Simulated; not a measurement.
# LiYNb, PBE: a self-consistent calculation at fixed positions

Program: an electronic-structure code (development build), plane waves with its own PAW datasets. The cell is a known structure type with other elements put in, then strained and with its atoms displaced. It was generated, and needn't be a real material.

## Input

Lengths are in Å, energies in eV and positions fractional. Keys for the starting density, mixing and convergence are left out.

```yaml
crystal:
  lattice:
    - [-0.045725, 5.048606, 0.070036]
    - [4.982978, -0.045725, 0.024725]
    - [2.442602, 2.427723, -5.041278]
  atoms:
    - { symbol: Li, position: [0.93984, 0.933114, 0.047886] }
    - { symbol: "Y", position: [0.333768, 0.793412, 0.494043] }
    - { symbol: Nb, position: [0.574208, 0.503139, 0.022702] }
kpoints:
  mp_grid: { grid: [4, 4, 4], shift: [0.0, 0.0, 0.0] }
magnetization:
  spin_polarized: false
scf:
  occupations: { method: fermi_dirac }
  lower_state_search: "off"
hamiltonian:
  pseudopotentials: { kind: paw }
  xc: pbe
basis:
  ecutwfc: 420
```

## Result

- Free energy: -8599.9609 eV per cell, -2866.6536 eV per atom (its zero depends on the PAW datasets)
- Energy extrapolated to zero smearing: -8599.7964 eV per cell
- Valence electrons: 27
- k-points at the start of the run: 36
- Spin: not polarised

Electrons near each atom are the smooth valence density's integral over a sphere (radii in Å: Li 1.40, Y 1.40, Nb 1.40). The spheres may overlap, only waves up to 11 Å⁻¹ are summed, and the values aren't ionic charges.

| Atom | Electrons |
|---|---|
| Li 1 | 2.48 |
| Y 2 | 8.67 |
| Nb 3 | 10.91 |

Long-wave Fourier components of the smooth valence density, as its integral over the cell times exp(-iG·r), in electrons:

| h k l | d, Å | Re | Im |
|---|---|---|---|
| 0 0 1 | 5.087 | 4.27 | -2.49 |
| 1 0 0 | 4.573 | -10.1 | -1.24 |
| 0 1 0 | 4.493 | -5.34 | 8.15 |
| 1 0 1 | 4.470 | -2.00 | 12.0 |
| 0 1 1 | 4.456 | -8.68 | -5.24 |
| 1 -1 0 | 3.579 | 3.09 | -1.91 |
| 1 1 1 | 3.513 | 3.49 | 0.63 |
| 1 -1 -1 | 2.945 | 12.8 | -2.94 |
| 1 1 0 | 2.928 | 10.4 | -5.35 |
| 1 -1 1 | 2.910 | 12.0 | -5.26 |
| 1 1 2 | 2.855 | 9.95 | -7.34 |
| 1 0 -1 | 2.853 | -2.06 | 7.09 |
| 0 1 -1 | 2.817 | -6.19 | -4.05 |
| 0 1 2 | 2.790 | -3.22 | 6.09 |

This state isn't known to be the ground state.
